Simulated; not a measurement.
# C4H10, r2SCAN: a self-consistent calculation at fixed positions

Program: an electronic-structure code (development build), plane waves with its own PAW datasets. The system is an isolated atom, molecule or cluster in a periodic box.

## Input

Lengths are in Å, energies in eV and positions fractional. Keys for the starting density, mixing and convergence are left out.

```yaml
crystal:
  lattice:
    - [10.901263, 0.0, 0.0]
    - [0.0, 11.631891, 0.0]
    - [0.0, 0.0, 13.663344]
  atoms:
    - { symbol: C, position: [0.538585931, 0.557386949, 0.364485994] }
    - { symbol: C, position: [0.531607366, 0.46736658, 0.451325568] }
    - { symbol: C, position: [0.485535202, 0.524005065, 0.543815152] }
    - { symbol: C, position: [0.512511681, 0.449322902, 0.634398139] }
    - { symbol: H, position: [0.449601272, 0.576263026, 0.337346062] }
    - { symbol: H, position: [0.580374301, 0.638927698, 0.394919307] }
    - { symbol: H, position: [0.596169692, 0.519660794, 0.307388432] }
    - { symbol: H, position: [0.614727773, 0.432694929, 0.457974624] }
    - { symbol: H, position: [0.462900842, 0.407265962, 0.427003959] }
    - { symbol: H, position: [0.529599521, 0.606803895, 0.548556301] }
    - { symbol: H, position: [0.385272227, 0.541572553, 0.535717834] }
    - { symbol: H, position: [0.491157548, 0.361072302, 0.61511288] }
    - { symbol: H, position: [0.603617528, 0.452526558, 0.643792896] }
    - { symbol: H, position: [0.459607598, 0.478281672, 0.692611568] }
kpoints:
  mp_grid: { grid: [1, 1, 1], shift: [0.0, 0.0, 0.0] }
magnetization:
  spin_polarized: false
scf:
  occupations: { method: fermi_dirac }
  lower_state_search: "off"
hamiltonian:
  pseudopotentials: { kind: paw }
  xc: r2scan
basis:
  ecutwfc: 500
```

## Result

- Free energy: -1168.1022 eV per cell, -83.4359 eV per atom (its zero depends on the PAW datasets)
- Energy extrapolated to zero smearing: -1168.1022 eV per cell
- Valence electrons: 26
- k-points at the start of the run: 1
- Spin: not polarised

Electrons near each atom are the smooth valence density's integral over a sphere (radii in Å: C 1.06, H 0.66). The spheres may overlap, only waves up to 11 Å⁻¹ are summed, and the values aren't ionic charges.

| Atom | Electrons |
|---|---|
| C 1 | 4.56 |
| C 2 | 4.75 |
| C 3 | 4.66 |
| C 4 | 4.79 |
| H 5 | 0.92 |
| H 6 | 0.84 |
| H 7 | 0.88 |
| H 8 | 1.02 |
| H 9 | 0.91 |
| H 10 | 0.91 |
| H 11 | 0.86 |
| H 12 | 0.89 |
| H 13 | 1.00 |
| H 14 | 0.95 |

Long-wave Fourier components of the smooth valence density, as its integral over the cell times exp(-iG·r), in electrons:

| h k l | d, Å | Re | Im |
|---|---|---|---|
| 0 0 1 | 13.663 | -19.6 | -0.33 |
| 0 1 0 | 11.632 | -23.2 | 0.03 |
| 1 0 0 | 10.901 | -23.8 | 2.60 |
| 0 1 1 | 8.857 | 20.3 | 0.25 |
| 0 1 -1 | 8.857 | 14.8 | -0.15 |
| 1 0 1 | 8.521 | 19.3 | -1.63 |
| 1 0 -1 | 8.521 | 16.7 | -1.87 |
| 1 1 0 | 7.954 | 21.2 | -2.23 |
| 1 -1 0 | 7.954 | 21.3 | -2.29 |
| 1 1 1 | 6.874 | -19.8 | 1.88 |
| 1 1 -1 | 6.874 | -12.5 | 0.95 |
| 1 -1 1 | 6.874 | -14.6 | 1.04 |
| 1 -1 -1 | 6.874 | -17.4 | 2.10 |
| 0 0 2 | 6.832 | 6.36 | 0.35 |

This state isn't known to be the ground state.
